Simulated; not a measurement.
# H2La2As, PBE +U with spin-orbit coupling: a self-consistent calculation at fixed positions

Program: an electronic-structure code (development build), plane waves with its own PAW datasets. The cell is a known structure type with other elements put in, at an estimated volume. It was generated, and needn't be a real material.

## Input

Lengths are in Å, energies in eV and positions fractional. Keys for the starting density, mixing and convergence are left out.

```yaml
crystal:
  lattice:
    - [2.037815, 3.529596, 0.0]
    - [-2.037815, 3.529596, 0.0]
    - [0.0, 0.0, 6.686391]
  atoms:
    - { symbol: H, position: [0.3333, 0.3334, 0.607] }
    - { symbol: H, position: [0.6667, 0.6666, 0.393] }
    - { symbol: La, position: [0.3333, 0.3334, 0.2265] }
    - { symbol: La, position: [0.6667, 0.6666, 0.7735] }
    - { symbol: As, position: [0.0, 0.0, 0.0] }
kpoints:
  mp_grid: { grid: [5, 5, 3], shift: [0.0, 0.0, 0.5] }
magnetization:
  noncollinear: true
  spin_orbit: true
scf:
  occupations: { method: gaussian, width: 0.0626 }
hamiltonian:
  pseudopotentials: { kind: paw_fr }
  xc: pbe
  hubbard:
    projectors: all-electron-ortho-atomic
    sites: [{ species: La, l: f, u: 4.49, j: 0.65 }]
    double_counting: amf
basis:
  ecutwfc: 420
```

## Result

- Free energy: -17402.5876 eV per cell, -3480.5175 eV per atom (its zero depends on the PAW datasets)
- Energy extrapolated to zero smearing: -17402.5853 eV per cell
- Valence electrons: 39
- k-points at the start of the run: 24
- Spin: spinor wavefunctions, with every site's spin moment under 0.01 μB

Electrons near each atom are the smooth valence density's integral over a sphere (radii in Å: H 0.66, La 1.40, As 1.40). The spheres may overlap, only waves up to 11 Å⁻¹ are summed, and the values aren't ionic charges.

| Atom | Electrons |
|---|---|
| H 1 | 0.63 |
| H 2 | 0.63 |
| La 3 | 8.30 |
| La 4 | 8.30 |
| As 5 | 14.59 |

Eigenvalues of the Hubbard occupation matrices (spin and orbital together):

- La 3 4f: 0.01 0.01 0.01 0.01 0.01 0.01 0.01 0.01 0.02 0.02 0.02 0.02 0.03 0.03
- La 4 4f: 0.01 0.01 0.01 0.01 0.01 0.01 0.01 0.01 0.02 0.02 0.02 0.02 0.03 0.03

Long-wave Fourier components of the smooth valence density, as its integral over the cell times exp(-iG·r), in electrons:

| h k l | d, Å | Re | Im |
|---|---|---|---|
| 0 0 1 | 6.686 | 14.9 | 0.00 |
| 0 1 0 | 3.530 | 5.20 | 0.00 |
| 1 0 0 | 3.530 | 5.21 | 0.00 |
| 1 1 0 | 3.530 | 5.21 | 0.00 |
| 0 0 2 | 3.343 | 2.17 | 0.00 |
| 0 1 1 | 3.121 | 3.95 | 0.00 |
| 0 1 -1 | 3.121 | 16.9 | 0.00 |
| 1 0 1 | 3.121 | 3.95 | 0.00 |
| 1 0 -1 | 3.121 | 16.9 | 0.00 |
| 1 1 1 | 3.121 | 16.9 | 0.00 |
| 1 1 -1 | 3.121 | 3.95 | 0.00 |
| 0 1 2 | 2.427 | 8.60 | 0.00 |
| 0 1 -2 | 2.427 | 13.3 | 0.00 |
| 1 0 2 | 2.427 | 8.59 | 0.00 |

This state isn't known to be the ground state.
